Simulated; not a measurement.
# Pd2Si2Th, PBE0: a self-consistent calculation at fixed positions

Program: an electronic-structure code (development build), plane waves with its own PAW datasets. The cell is strained, with displaced atoms. It was generated, and needn't be a real material.

## Input

Lengths are in Å, energies in eV and positions fractional. Keys for the starting density, mixing and convergence are left out.

```yaml
crystal:
  lattice:
    - [0.015075, 4.131583, 0.038897]
    - [4.369157, 0.015075, -0.025473]
    - [2.222292, 2.02725, -4.971226]
  atoms:
    - { symbol: Pd, position: [0.803788, 0.231317, 0.496598], spin: 1.0 }
    - { symbol: Pd, position: [0.216265, 0.763898, 0.502977], spin: 1.0 }
    - { symbol: Si, position: [0.376599, 0.35901, 0.267245], spin: 0.0 }
    - { symbol: Si, position: [0.637664, 0.609473, 0.753545], spin: 0.0 }
    - { symbol: Th, position: [0.985843, 0.020888, 0.968191], spin: 0.0 }
kpoints:
  mp_grid: { grid: [3, 3, 2], shift: [0, 0, 0] }
magnetization:
  spin_polarized: true
scf:
  occupations: { method: fermi_dirac }
hamiltonian:
  pseudopotentials: { kind: paw }
  xc: pbe0
basis:
  ecutwfc: 420
```

## Result

The hybrid ran on the mesh above. Its free energy and density were then corrected to a 5×5×4 mesh, by adding the change that a PBE run showed between the two meshes.

- Free energy: -28459.2858 eV per cell, -5691.8572 eV per atom (its zero depends on the PAW datasets)
- Valence electrons: 56
- k-points at the start of the run: 10
- Spin: collinear, with every site's spin moment under 0.01 μB

Electrons near each atom are the smooth valence density's integral over a sphere (radii in Å: Pd 1.40, Si 1.40, Th 1.40). The spheres may overlap, only waves up to 11 Å⁻¹ are summed, and the values aren't ionic charges.

| Atom | Electrons |
|---|---|
| Pd 1 | 17.75 |
| Pd 2 | 17.72 |
| Si 3 | 3.74 |
| Si 4 | 3.69 |
| Th 5 | 8.44 |

Long-wave Fourier components of the smooth valence density, as its integral over the cell times exp(-iG·r), in electrons:

| h k l | d, Å | Re | Im |
|---|---|---|---|
| 0 0 1 | 4.977 | -23.2 | 1.50 |
| 0 1 1 | 4.018 | -0.11 | 0.25 |
| 0 1 0 | 3.983 | 6.01 | -1.03 |
| 1 0 0 | 3.841 | 10.6 | 0.17 |
| 1 0 1 | 3.790 | -4.08 | 2.34 |
| 1 1 1 | 3.013 | -17.4 | 1.66 |
| 1 -1 0 | 2.991 | -16.0 | 2.18 |
| 0 1 2 | 2.658 | 6.73 | 0.75 |
| 0 1 -1 | 2.627 | 1.79 | -0.75 |
| 1 0 -1 | 2.611 | -2.40 | 0.10 |
| 1 -1 -1 | 2.588 | 21.3 | -1.44 |
| 1 1 0 | 2.583 | 22.6 | -1.10 |
| 1 1 2 | 2.571 | 22.4 | -0.03 |
| 1 0 2 | 2.563 | 7.74 | 0.73 |

This state isn't known to be the ground state.
